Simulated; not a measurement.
# Rh18Ca3As12, r2SCAN: a self-consistent calculation at fixed positions

Program: an electronic-structure code (development build), plane waves with its own PAW datasets. The cell is a slab in vacuum. It was generated, and needn't be a real material.

## Input

Lengths are in Å, energies in eV and positions fractional. Keys for the starting density, mixing and convergence are left out.

```yaml
crystal:
  lattice:
    - [7.437352, 0.0, 0.0]
    - [-3.03355, -7.507249, 0.0]
    - [0.0, 0.0, 22.458394]
  atoms:
    - { symbol: Rh, position: [0.526261, 0.452303, 0.011518] }
    - { symbol: Rh, position: [0.384129, 0.177238, 0.155382] }
    - { symbol: Rh, position: [0.253154, 0.921108, 0.303555] }
    - { symbol: Rh, position: [0.925313, 0.434825, 0.013035] }
    - { symbol: Rh, position: [0.790559, 0.196262, 0.15806] }
    - { symbol: Rh, position: [0.658332, 0.920992, 0.30167] }
    - { symbol: Rh, position: [0.438585, 0.884127, 0.102013] }
    - { symbol: Rh, position: [0.308843, 0.631806, 0.245269] }
    - { symbol: Rh, position: [0.166155, 0.369292, 0.390944] }
    - { symbol: Ca, position: [0.936266, 0.837202, 0.094332] }
    - { symbol: Ca, position: [0.785854, 0.582145, 0.232743] }
    - { symbol: Ca, position: [0.663203, 0.315055, 0.384706] }
    - { symbol: As, position: [0.749439, 0.10726, 0.047293] }
    - { symbol: As, position: [0.643623, 0.855154, 0.186141] }
    - { symbol: As, position: [0.499014, 0.598198, 0.337126] }
    - { symbol: As, position: [0.349397, 0.123531, 0.047597] }
    - { symbol: As, position: [0.20319, 0.848091, 0.19238] }
    - { symbol: As, position: [0.073843, 0.5903, 0.339976] }
    - { symbol: As, position: [0.717149, 0.437532, 0.106005] }
    - { symbol: As, position: [0.574624, 0.168393, 0.255558] }
    - { symbol: As, position: [0.452569, 0.914676, 0.39984] }
    - { symbol: As, position: [0.305345, 0.601258, 0.03946] }
    - { symbol: As, position: [0.151707, 0.328633, 0.191792] }
    - { symbol: As, position: [0.032345, 0.073373, 0.336065] }
    - { symbol: Rh, position: [0.075555, 0.557868, 0.13366] }
    - { symbol: Rh, position: [0.942313, 0.294357, 0.280904] }
    - { symbol: Rh, position: [0.810589, 0.054204, 0.42502] }
    - { symbol: Rh, position: [0.474428, 0.567498, 0.136089] }
    - { symbol: Rh, position: [0.348165, 0.316214, 0.279223] }
    - { symbol: Rh, position: [0.20299, 0.046306, 0.428966] }
    - { symbol: Rh, position: [0.129105, 0.262526, 0.071369] }
    - { symbol: Rh, position: [0.005909, 0.007526, 0.222036] }
    - { symbol: Rh, position: [0.856716, 0.745826, 0.365847] }
kpoints:
  mp_grid: { grid: [3, 3, 1], shift: [0.5, 0.0, 0.0] }
magnetization:
  spin_polarized: false
scf:
  occupations: { method: fermi_dirac }
  lower_state_search: "off"
hamiltonian:
  pseudopotentials: { kind: paw }
  xc: r2scan
basis:
  ecutwfc: 500
```

## Result

- Free energy: -179322.7075 eV per cell, -5434.0214 eV per atom (its zero depends on the PAW datasets)
- Energy extrapolated to zero smearing: -179322.3582 eV per cell
- Valence electrons: 516
- k-points at the start of the run: 5
- Spin: not polarised

Electrons near each atom are the smooth valence density's integral over a sphere (radii in Å: Rh 1.40, Ca 1.40, As 1.40). The spheres may overlap, only waves up to 11 Å⁻¹ are summed, and the values aren't ionic charges.

| Atom | Electrons |
|---|---|
| Rh 1 | 16.08 |
| Rh 2 | 16.27 |
| Rh 3 | 16.27 |
| Rh 4 | 16.05 |
| Rh 5 | 16.29 |
| Rh 6 | 16.26 |
| Rh 7 | 16.31 |
| Rh 8 | 16.30 |
| Rh 9 | 16.11 |
| Ca 10 | 8.41 |
| Ca 11 | 8.45 |
| Ca 12 | 8.39 |
| As 13 | 13.97 |
| As 14 | 14.26 |
| As 15 | 14.17 |
| As 16 | 14.18 |
| As 17 | 14.41 |
| As 18 | 14.21 |
| As 19 | 14.27 |
| As 20 | 14.24 |
| As 21 | 14.02 |
| As 22 | 14.14 |
| As 23 | 14.47 |
| As 24 | 14.47 |
| Rh 25 | 16.34 |
| Rh 26 | 16.37 |
| Rh 27 | 16.09 |
| Rh 28 | 16.32 |
| Rh 29 | 16.35 |
| Rh 30 | 16.06 |
| Rh 31 | 16.24 |
| Rh 32 | 16.39 |
| Rh 33 | 16.21 |

Long-wave Fourier components of the smooth valence density, as its integral over the cell times exp(-iG·r), in electrons:

| h k l | d, Å | Re | Im |
|---|---|---|---|
| 0 0 1 | 22.458 | 71.8 | -356 |
| 0 0 2 | 11.229 | -62.0 | -27.0 |
| 0 1 0 | 7.507 | 13.3 | -39.4 |
| 0 0 3 | 7.486 | 51.8 | -77.9 |
| 0 1 1 | 7.120 | -65.9 | -45.1 |
| 0 1 -1 | 7.120 | -37.1 | -2.80 |
| 1 0 0 | 6.896 | -0.10 | -36.8 |
| 1 0 1 | 6.592 | -54.2 | -6.08 |
| 1 0 -1 | 6.592 | 5.10 | 0.96 |
| 1 -1 0 | 6.415 | -7.29 | 42.1 |
| 0 1 2 | 6.241 | -35.1 | 6.55 |
| 0 1 -2 | 6.241 | -4.01 | -48.0 |
| 1 -1 1 | 6.168 | 11.6 | 1.11 |
| 1 -1 -1 | 6.168 | -54.0 | -3.67 |

This state isn't known to be the ground state.
